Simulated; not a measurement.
# Al2Li2Si2In2V2N4, PBE: a self-consistent calculation at fixed positions

Program: an electronic-structure code (development build), plane waves with its own PAW datasets. The cell is a stack of two films. It was generated, and needn't be a real material.

## Input

Lengths are in Å, energies in eV and positions fractional. Keys for the starting density, mixing and convergence are left out.

```yaml
crystal:
  lattice:
    - [4.167141, -0.035362, -0.003942]
    - [-0.035362, 4.316984, 0.016338]
    - [-0.010115, 0.041922, 10.901249]
  atoms:
    - { symbol: Al, position: [0.48821, 0.544869, 0.056982] }
    - { symbol: Al, position: [0.981167, 0.084022, 0.318252] }
    - { symbol: Li, position: [0.998969, 0.073889, 0.053285] }
    - { symbol: Li, position: [0.498103, 0.527395, 0.316031] }
    - { symbol: Si, position: [0.957117, 0.553099, 0.197909] }
    - { symbol: Si, position: [0.493531, 0.040046, 0.438733] }
    - { symbol: In, position: [0.947719, 0.745756, 0.859361] }
    - { symbol: In, position: [0.434918, 0.739904, 0.625296] }
    - { symbol: V, position: [0.429098, 0.25158, 0.870375] }
    - { symbol: V, position: [0.938009, 0.276211, 0.631462] }
    - { symbol: "N", position: [0.959324, 0.767409, 0.642719] }
    - { symbol: "N", position: [0.915302, 0.214034, 0.872848] }
    - { symbol: "N", position: [0.461261, 0.763906, 0.862356] }
    - { symbol: "N", position: [0.430961, 0.235132, 0.638077] }
kpoints:
  mp_grid: { grid: [4, 4, 2], shift: [0.0, 0.5, 0.5] }
magnetization:
  spin_polarized: false
scf:
  occupations: { method: fermi_dirac }
  lower_state_search: "off"
hamiltonian:
  pseudopotentials: { kind: paw }
  xc: pbe
basis:
  ecutwfc: 420
```

## Result

- Free energy: -21308.2197 eV per cell, -1522.0157 eV per atom (its zero depends on the PAW datasets)
- Energy extrapolated to zero smearing: -21308.0660 eV per cell
- Valence electrons: 92
- k-points at the start of the run: 16
- Spin: not polarised

Electrons near each atom are the smooth valence density's integral over a sphere (radii in Å: Al 1.40, Li 1.40, Si 1.40, In 1.40, V 1.40, N 1.02). The spheres may overlap, only waves up to 11 Å⁻¹ are summed, and the values aren't ionic charges.

| Atom | Electrons |
|---|---|
| Al 1 | 2.16 |
| Al 2 | 2.20 |
| Li 3 | 3.03 |
| Li 4 | 3.06 |
| Si 5 | 3.45 |
| Si 6 | 3.45 |
| In 7 | 12.00 |
| In 8 | 12.04 |
| V 9 | 12.48 |
| V 10 | 12.25 |
| N 11 | 4.92 |
| N 12 | 4.90 |
| N 13 | 4.92 |
| N 14 | 4.88 |

Long-wave Fourier components of the smooth valence density, as its integral over the cell times exp(-iG·r), in electrons:

| h k l | d, Å | Re | Im |
|---|---|---|---|
| 0 0 1 | 10.901 | 0.28 | 39.5 |
| 0 0 2 | 5.450 | -5.92 | 0.69 |
| 0 1 0 | 4.316 | -0.82 | -1.66 |
| 1 0 0 | 4.167 | 0.18 | -0.29 |
| 0 1 1 | 4.024 | 0.66 | 0.62 |
| 0 1 -1 | 4.003 | 0.14 | -2.59 |
| 1 0 -1 | 3.894 | 1.87 | 0.00 |
| 1 0 1 | 3.890 | 3.75 | 0.76 |
| 0 0 3 | 3.634 | 1.75 | 28.1 |
| 0 1 2 | 3.396 | 4.33 | 0.13 |
| 0 1 -2 | 3.371 | 3.27 | -4.71 |
| 1 0 -2 | 3.313 | -1.65 | 4.33 |
| 1 0 2 | 3.307 | -1.79 | -6.08 |
| 1 -1 0 | 3.023 | 1.64 | 0.21 |

This state isn't known to be the ground state.
